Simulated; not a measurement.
# P4Ge2Zn2, HSE06: a self-consistent calculation at fixed positions

Program: an electronic-structure code (development build), plane waves with its own PAW datasets. The cell is a crystal's, with a point defect. It was generated, and needn't be a real material.

## Input

Lengths are in Å, energies in eV and positions fractional. Keys for the starting density, mixing and convergence are left out.

```yaml
crystal:
  lattice:
    - [-0.006184, 5.46882, 0.014221]
    - [5.526953, -0.006184, 0.009618]
    - [2.750907, 2.717306, -5.380378]
  atoms:
    - { symbol: P, position: [0.508175, 0.50496, 0.994844] }
    - { symbol: Ge, position: [0.255154, 0.75114, 0.498071] }
    - { symbol: Zn, position: [0.001361, 0.00347, 0.992625] }
    - { symbol: Zn, position: [0.751536, 0.24933, 0.500481] }
    - { symbol: P, position: [0.369203, 0.386413, 0.754597] }
    - { symbol: Ge, position: [0.608553, 0.121941, 0.25115] }
    - { symbol: P, position: [0.872809, 0.860723, 0.749516] }
    - { symbol: P, position: [0.141842, 0.624427, 0.251908] }
kpoints:
  mp_grid: { grid: [2, 2, 2], shift: [0, 0, 0] }
magnetization:
  spin_polarized: false
scf:
  occupations: { method: fermi_dirac }
hamiltonian:
  pseudopotentials: { kind: paw }
  xc: hse06
basis:
  ecutwfc: 420
```

## Result

The hybrid ran on the mesh above. Its free energy and density were then corrected to a 4×4×4 mesh, by adding the change that a PBE run showed between the two meshes.

- Free energy: -18254.6968 eV per cell, -2281.8371 eV per atom (its zero depends on the PAW datasets)
- Valence electrons: 72
- k-points at the start of the run: 8
- Spin: not polarised

Electrons near each atom are the smooth valence density's integral over a sphere (radii in Å: P 1.39, Ge 1.40, Zn 1.40). The spheres may overlap, only waves up to 11 Å⁻¹ are summed, and the values aren't ionic charges.

| Atom | Electrons |
|---|---|
| P 1 | 4.64 |
| Ge 2 | 13.31 |
| Zn 3 | 11.46 |
| Zn 4 | 11.46 |
| P 5 | 4.60 |
| Ge 6 | 13.26 |
| P 7 | 4.64 |
| P 8 | 4.61 |

Long-wave Fourier components of the smooth valence density, as its integral over the cell times exp(-iG·r), in electrons:

| h k l | d, Å | Re | Im |
|---|---|---|---|
| 0 0 1 | 5.392 | -8.67 | -8.21 |
| 0 1 0 | 4.926 | 13.0 | -4.12 |
| 0 1 1 | 4.912 | 0.67 | -7.91 |
| 1 0 0 | 4.888 | -0.34 | 3.44 |
| 1 0 1 | 4.867 | 12.1 | 9.05 |
| 1 -1 0 | 3.892 | -16.7 | -0.06 |
| 1 1 1 | 3.883 | -0.11 | 1.23 |
| 1 1 0 | 3.160 | 28.0 | 15.0 |
| 1 -1 -1 | 3.158 | 30.0 | -16.7 |
| 1 -1 1 | 3.154 | 28.6 | 16.2 |
| 1 1 2 | 3.142 | 29.9 | -15.5 |
| 0 1 -1 | 3.018 | 12.2 | 4.34 |
| 1 0 -1 | 3.011 | 2.47 | -5.68 |
| 0 1 2 | 3.009 | 1.31 | 6.92 |

This state isn't known to be the ground state.
